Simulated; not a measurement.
# Sr2I2H2, PBE with spin-orbit coupling: a self-consistent calculation at fixed positions

Program: an electronic-structure code (development build), plane waves with its own PAW datasets. The cell is a crystal's, with a point defect. It was generated, and needn't be a real material.

## Input

Lengths are in Å, energies in eV and positions fractional. Keys for the starting density, mixing and convergence are left out.

```yaml
crystal:
  lattice:
    - [4.401747, 0.013836, 0.003737]
    - [0.013836, 4.398025, -0.005296]
    - [0.007225, -0.010239, 8.530456]
  atoms:
    - { symbol: Sr, position: [0.997872, 0.522384, 0.190917] }
    - { symbol: I, position: [0.513545, 0.022852, 0.778876] }
    - { symbol: H, position: [0.984234, 0.012429, 0.011749] }
    - { symbol: H, position: [0.52574, 0.526242, 0.000385] }
    - { symbol: Sr, position: [0.010123, 0.48446, 0.708402] }
    - { symbol: I, position: [0.475323, 0.992356, 0.312173] }
kpoints:
  mp_grid: { grid: [4, 4, 2], shift: [0.0, 0.0, 0.0] }
magnetization:
  noncollinear: true
  spin_orbit: true
scf:
  occupations: { method: gaussian, width: 0.2258 }
hamiltonian:
  pseudopotentials: { kind: paw_fr }
  xc: pbe
basis:
  ecutwfc: 420
```

## Result

- Free energy: -22156.7931 eV per cell, -3692.7989 eV per atom (its zero depends on the PAW datasets)
- Energy extrapolated to zero smearing: -22156.7928 eV per cell
- Valence electrons: 56
- k-points at the start of the run: 20
- Spin: spinor wavefunctions, with every site's spin moment under 0.01 μB

Electrons near each atom are the smooth valence density's integral over a sphere (radii in Å: Sr 1.40, I 1.40, H 0.66). The spheres may overlap, only waves up to 11 Å⁻¹ are summed, and the values aren't ionic charges.

| Atom | Electrons |
|---|---|
| Sr 1 | 8.01 |
| I 2 | 15.18 |
| H 3 | 0.59 |
| H 4 | 0.58 |
| Sr 5 | 8.00 |
| I 6 | 15.17 |

Long-wave Fourier components of the smooth valence density, as the integral over the cell of the density times exp(-iG·r), in electrons:

| h k l | d, Å | Re | Im |
|---|---|---|---|
| 0 0 1 | 8.530 | -0.02 | 1.11 |
| 1 0 0 | 4.402 | -13.2 | -1.00 |
| 0 1 0 | 4.398 | 13.3 | -0.89 |
| 0 0 2 | 4.265 | -29.5 | 5.79 |
| 1 0 1 | 3.914 | 0.86 | 0.54 |
| 0 1 -1 | 3.913 | -6.90 | -0.37 |
| 1 0 -1 | 3.909 | 5.56 | 2.05 |
| 0 1 1 | 3.905 | 0.42 | 0.35 |
| 1 1 0 | 3.121 | -28.4 | 0.45 |
| 1 -1 0 | 3.101 | -28.5 | -1.57 |
| 1 0 2 | 3.066 | 9.90 | -15.8 |
| 0 1 -2 | 3.066 | -9.57 | -15.3 |
| 1 0 -2 | 3.061 | 8.40 | 17.2 |
| 0 1 2 | 3.058 | -8.83 | 17.2 |

This state isn't known to be the ground state.
